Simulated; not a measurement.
# IO6, r2SCAN: a self-consistent calculation at fixed positions

Program: an electronic-structure code (development build), plane waves with its own PAW datasets. The system is an isolated atom, molecule or cluster in a periodic box.

## Input

Lengths are in Å, energies in eV and positions fractional. Keys for the starting density, mixing and convergence are left out.

```yaml
crystal:
  lattice:
    - [11.738272, 0.0, 0.0]
    - [0.0, 11.738272, 0.0]
    - [0.0, 0.0, 11.738272]
  atoms:
    - { symbol: I, position: [0.5, 0.5, 0.5] }
    - { symbol: O, position: [0.663094357, 0.5, 0.5] }
    - { symbol: O, position: [0.5, 0.663094357, 0.5] }
    - { symbol: O, position: [0.336905643, 0.5, 0.5] }
    - { symbol: O, position: [0.5, 0.336905643, 0.5] }
    - { symbol: O, position: [0.5, 0.5, 0.663094357] }
    - { symbol: O, position: [0.5, 0.5, 0.336905643] }
kpoints:
  mp_grid: { grid: [1, 1, 1], shift: [0.0, 0.0, 0.0] }
magnetization:
  spin_polarized: true
scf:
  occupations: { method: fermi_dirac }
hamiltonian:
  pseudopotentials: { kind: paw }
  xc: r2scan
basis:
  ecutwfc: 500
```

## Result

- Free energy: -10916.3817 eV per cell, -1559.4831 eV per atom (its zero depends on the PAW datasets)
- Energy extrapolated to zero smearing: -10916.3233 eV per cell
- Valence electrons: 53
- k-points at the start of the run: 1 (the crystal's symmetry wasn't imposed)
- Spin: collinear
- Total spin moment of the cell: about 5.0 μB

Electrons near each atom are the smooth valence density's integral over a sphere (radii in Å: I 1.40, O 0.95). The spheres may overlap, only waves up to 11 Å⁻¹ are summed, and the values aren't ionic charges. The spin moments are the program's own, from other spheres that don't overlap.

| Atom | Electrons | Spin moment, μB |
|---|---|---|
| I 1 | 16.34 | -0.04 |
| O 2 | 5.45 | 0.63 |
| O 3 | 5.40 | 0.82 |
| O 4 | 5.45 | 0.63 |
| O 5 | 5.40 | 0.82 |
| O 6 | 5.42 | 0.78 |
| O 7 | 5.42 | 0.78 |

Long-wave Fourier components of the smooth valence density, as its integral over the cell times exp(-iG·r), in electrons:

| h k l | d, Å | Re | Im |
|---|---|---|---|
| 0 0 1 | 11.738 | -45.7 | 0.00 |
| 0 1 0 | 11.738 | -45.7 | 0.00 |
| 1 0 0 | 11.738 | -45.6 | 0.00 |
| 0 1 1 | 8.300 | 38.8 | 0.00 |
| 0 1 -1 | 8.300 | 38.8 | 0.00 |
| 1 0 1 | 8.300 | 38.7 | 0.00 |
| 1 0 -1 | 8.300 | 38.7 | 0.00 |
| 1 1 0 | 8.300 | 38.7 | 0.00 |
| 1 -1 0 | 8.300 | 38.7 | 0.00 |
| 1 1 1 | 6.777 | -32.1 | 0.00 |
| 1 1 -1 | 6.777 | -32.1 | 0.00 |
| 1 -1 1 | 6.777 | -32.1 | 0.00 |
| 1 -1 -1 | 6.777 | -32.1 | 0.00 |
| 0 0 2 | 5.869 | 31.1 | 0.00 |

This state isn't known to be the ground state.
